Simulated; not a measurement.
# Ge2LuRh2, a composed functional: a self-consistent calculation at fixed positions

Program: an electronic-structure code (development build), plane waves with its own PAW datasets. The cell is a known structure type with other elements put in, then strained and with its atoms displaced. It was generated, and needn't be a real material.

## Input

Lengths are in Å, energies in eV and positions fractional. Keys for the starting density, mixing and convergence are left out.

```yaml
crystal:
  lattice:
    - [-0.010809, 4.161887, -0.002306]
    - [4.205559, -0.010809, -0.007269]
    - [2.106014, 2.078279, -5.019024]
  atoms:
    - { symbol: Ge, position: [0.434859, 0.40647, 0.229936] }
    - { symbol: Ge, position: [0.63497, 0.578118, 0.783574] }
    - { symbol: Lu, position: [0.936211, 0.009676, 0.974457] }
    - { symbol: Rh, position: [0.742787, 0.279632, 0.446915] }
    - { symbol: Rh, position: [0.259245, 0.685006, 0.521243] }
kpoints:
  mp_grid: { grid: [3, 3, 2], shift: [0, 0, 0] }
magnetization:
  spin_polarized: false
scf:
  occupations: { method: fermi_dirac, width: 0.0131 }
hamiltonian:
  pseudopotentials: { kind: paw }
  xc:
    exchange: pbe
    correlation: pbe
    exx: { coeff: 0.268, omega: 0.31 }
basis:
  ecutwfc: 420
```

## Result

The hybrid ran on the mesh above. Its free energy and density were then corrected to a 5×5×4 mesh, by adding the change that a PBE run showed between the two meshes.

- Free energy: -36136.1111 eV per cell, -7227.2222 eV per atom (its zero depends on the PAW datasets)
- Valence electrons: 87
- k-points at the start of the run: 10
- Spin: not polarised

Electrons near each atom are the smooth valence density's integral over a sphere (radii in Å: Ge 1.40, Lu 1.40, Rh 1.40). The spheres may overlap, only waves up to 11 Å⁻¹ are summed, and the values aren't ionic charges.

| Atom | Electrons |
|---|---|
| Ge 1 | 13.99 |
| Ge 2 | 13.39 |
| Lu 3 | 22.78 |
| Rh 4 | 16.65 |
| Rh 5 | 16.51 |

Long-wave Fourier components of the smooth valence density, as the integral over the cell of the density times exp(-iG·r), in electrons:

| h k l | d, Å | Re | Im |
|---|---|---|---|
| 0 0 1 | 5.014 | -2.69 | 0.45 |
| 0 1 1 | 3.883 | 6.67 | 2.18 |
| 0 1 0 | 3.873 | -6.95 | -2.94 |
| 1 0 1 | 3.845 | 8.51 | 15.1 |
| 1 0 0 | 3.842 | -0.75 | 11.5 |
| 1 -1 0 | 2.966 | 13.8 | 4.85 |
| 1 1 1 | 2.951 | 12.3 | -0.18 |
| 0 1 2 | 2.621 | 29.6 | 4.61 |
| 0 1 -1 | 2.612 | 31.2 | -2.75 |
| 1 0 2 | 2.608 | 12.1 | 5.51 |
| 1 0 -1 | 2.605 | 19.5 | 2.73 |
| 1 -1 -1 | 2.555 | 34.0 | 0.36 |
| 1 -1 1 | 2.551 | 32.0 | 7.41 |
| 1 1 2 | 2.546 | 28.1 | 15.2 |

This state isn't known to be the ground state.
